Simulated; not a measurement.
# Cl8Bi2, a composed functional: a self-consistent calculation at fixed positions

Program: an electronic-structure code (development build), plane waves with its own PAW datasets. The cell is a known structure type with other elements put in, then strained and with its atoms displaced. It was generated, and needn't be a real material.

## Input

Lengths are in Å, energies in eV and positions fractional. Keys for the starting density, mixing and convergence are left out.

```yaml
crystal:
  lattice:
    - [-4.236266, 4.317079, 3.829972]
    - [4.271147, -4.212705, 3.752156]
    - [4.240815, 4.217254, -3.713097]
  atoms:
    - { symbol: Cl, position: [0.326379, 0.759017, 0.543209] }
    - { symbol: Cl, position: [0.797413, 0.716661, 0.448054] }
    - { symbol: Cl, position: [0.742783, 0.801304, 0.94008] }
    - { symbol: Cl, position: [0.79997, 0.368188, 0.031623] }
    - { symbol: Cl, position: [0.623785, 0.177309, 0.441404] }
    - { symbol: Cl, position: [0.214337, 0.646545, 0.952676] }
    - { symbol: Cl, position: [0.26994, 0.193411, 0.05127] }
    - { symbol: Cl, position: [0.205991, 0.268192, 0.529293] }
    - { symbol: Bi, position: [0.121047, 0.872267, 0.254281] }
    - { symbol: Bi, position: [0.902779, 0.148075, 0.765629] }
kpoints:
  mp_grid: { grid: [3, 3, 3], shift: [0.0, 0.5, 0.5] }
magnetization:
  spin_polarized: false
scf:
  occupations: { method: fermi_dirac, width: 0.1145 }
  lower_state_search: "off"
hamiltonian:
  pseudopotentials: { kind: paw }
  xc: { exchange: r2scan, correlation: pbe }
basis:
  ecutwfc: 500
```

## Result

- Free energy: -33494.7384 eV per cell, -3349.4738 eV per atom (its zero depends on the PAW datasets)
- Energy extrapolated to zero smearing: -33494.5408 eV per cell
- Valence electrons: 86
- k-points at the start of the run: 14
- Spin: not polarised

Electrons near each atom are the smooth valence density's integral over a sphere (radii in Å: Cl 1.28, Bi 1.40). The spheres may overlap, only waves up to 11 Å⁻¹ are summed, and the values aren't ionic charges.

| Atom | Electrons |
|---|---|
| Cl 1 | 6.11 |
| Cl 2 | 6.11 |
| Cl 3 | 6.14 |
| Cl 4 | 6.20 |
| Cl 5 | 6.15 |
| Cl 6 | 6.16 |
| Cl 7 | 6.17 |
| Cl 8 | 6.16 |
| Bi 9 | 12.43 |
| Bi 10 | 12.42 |

Long-wave Fourier components of the smooth valence density, as its integral over the cell times exp(-iG·r), in electrons:

| h k l | d, Å | Re | Im |
|---|---|---|---|
| 0 0 1 | 6.029 | 0.80 | -0.57 |
| 1 -1 0 | 6.023 | 0.14 | -0.80 |
| 1 0 0 | 5.745 | 16.9 | -2.56 |
| 0 1 0 | 5.687 | 12.8 | -0.06 |
| 1 0 -1 | 5.635 | 16.5 | 0.43 |
| 0 1 -1 | 5.591 | -15.4 | 0.54 |
| 1 -1 1 | 4.266 | -24.9 | 0.74 |
| 1 -1 -1 | 4.256 | 24.6 | 0.71 |
| 1 1 -1 | 3.790 | -2.28 | -2.97 |
| 1 0 1 | 3.448 | -3.64 | 2.87 |
| 2 -1 0 | 3.434 | -1.12 | 1.64 |
| 0 1 1 | 3.432 | 5.90 | -2.47 |
| 2 -1 -1 | 3.408 | 3.32 | 0.13 |
| 1 -2 0 | 3.397 | -3.77 | -0.46 |

This state isn't known to be the ground state.
